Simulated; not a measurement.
# F6PdMn, a composed functional: a self-consistent calculation at fixed positions

Program: an electronic-structure code (development build), plane waves with its own PAW datasets. The cell is a known structure type with other elements put in, then strained and with its atoms displaced. It was generated, and needn't be a real material.

## Input

Lengths are in Å, energies in eV and positions fractional. Keys for the starting density, mixing and convergence are left out.

```yaml
crystal:
  lattice:
    - [5.043814, -0.007833, 0.026403]
    - [-2.52869, 4.378077, 0.001195]
    - [0.029127, -2.900613, 4.729128]
  atoms:
    - { symbol: F, position: [0.226771, 0.868255, 0.762454] }
    - { symbol: F, position: [0.863037, 0.10871, 0.744774] }
    - { symbol: F, position: [0.636359, 0.514274, 0.749925] }
    - { symbol: F, position: [0.752144, 0.103136, 0.234235] }
    - { symbol: F, position: [0.115969, 0.894914, 0.242692] }
    - { symbol: F, position: [0.353418, 0.475232, 0.235827] }
    - { symbol: Pd, position: [0.983945, 0.007628, 0.003607] }
    - { symbol: Mn, position: [0.492161, 0.993408, 0.495808] }
kpoints:
  mp_grid: { grid: [4, 5, 4], shift: [0.0, 0.0, 0.0] }
magnetization:
  spin_polarized: false
scf:
  occupations: { method: fermi_dirac }
  lower_state_search: "off"
hamiltonian:
  pseudopotentials: { kind: paw }
  xc: { exchange: pbe, correlation: lda }
basis:
  ecutwfc: 420
```

## Result

- Free energy: -15851.3955 eV per cell, -1981.4244 eV per atom (its zero depends on the PAW datasets)
- Energy extrapolated to zero smearing: -15851.2602 eV per cell
- Valence electrons: 75
- k-points at the start of the run: 42
- Spin: not polarised

Electrons near each atom are the smooth valence density's integral over a sphere (radii in Å: F 0.96, Pd 1.40, Mn 1.40). The spheres may overlap, only waves up to 11 Å⁻¹ are summed, and the values aren't ionic charges.

| Atom | Electrons |
|---|---|
| F 1 | 6.71 |
| F 2 | 6.73 |
| F 3 | 6.72 |
| F 4 | 6.80 |
| F 5 | 6.73 |
| F 6 | 6.73 |
| Pd 7 | 18.34 |
| Mn 8 | 14.36 |

Long-wave Fourier components of the smooth valence density, as its integral over the cell times exp(-iG·r), in electrons:

| h k l | d, Å | Re | Im |
|---|---|---|---|
| 0 0 1 | 4.739 | 3.87 | -0.58 |
| 1 0 0 | 4.186 | 3.67 | 1.18 |
| 1 -1 0 | 4.175 | 4.37 | 2.18 |
| 0 1 -1 | 4.173 | 4.28 | 0.58 |
| 0 1 0 | 3.736 | 30.6 | 0.15 |
| 1 -1 1 | 3.736 | 29.8 | 0.89 |
| 1 0 -1 | 3.698 | 29.9 | 1.31 |
| 1 0 1 | 2.772 | 15.1 | 0.94 |
| 1 -1 -1 | 2.751 | 14.9 | 2.63 |
| 0 1 -2 | 2.749 | 16.2 | -0.42 |
| 1 -2 1 | 2.528 | 5.24 | 0.41 |
| 2 -1 0 | 2.522 | 5.14 | 1.72 |
| 1 1 -1 | 2.521 | 6.17 | 0.31 |
| 0 1 1 | 2.391 | -0.86 | -1.80 |

This state isn't known to be the ground state.
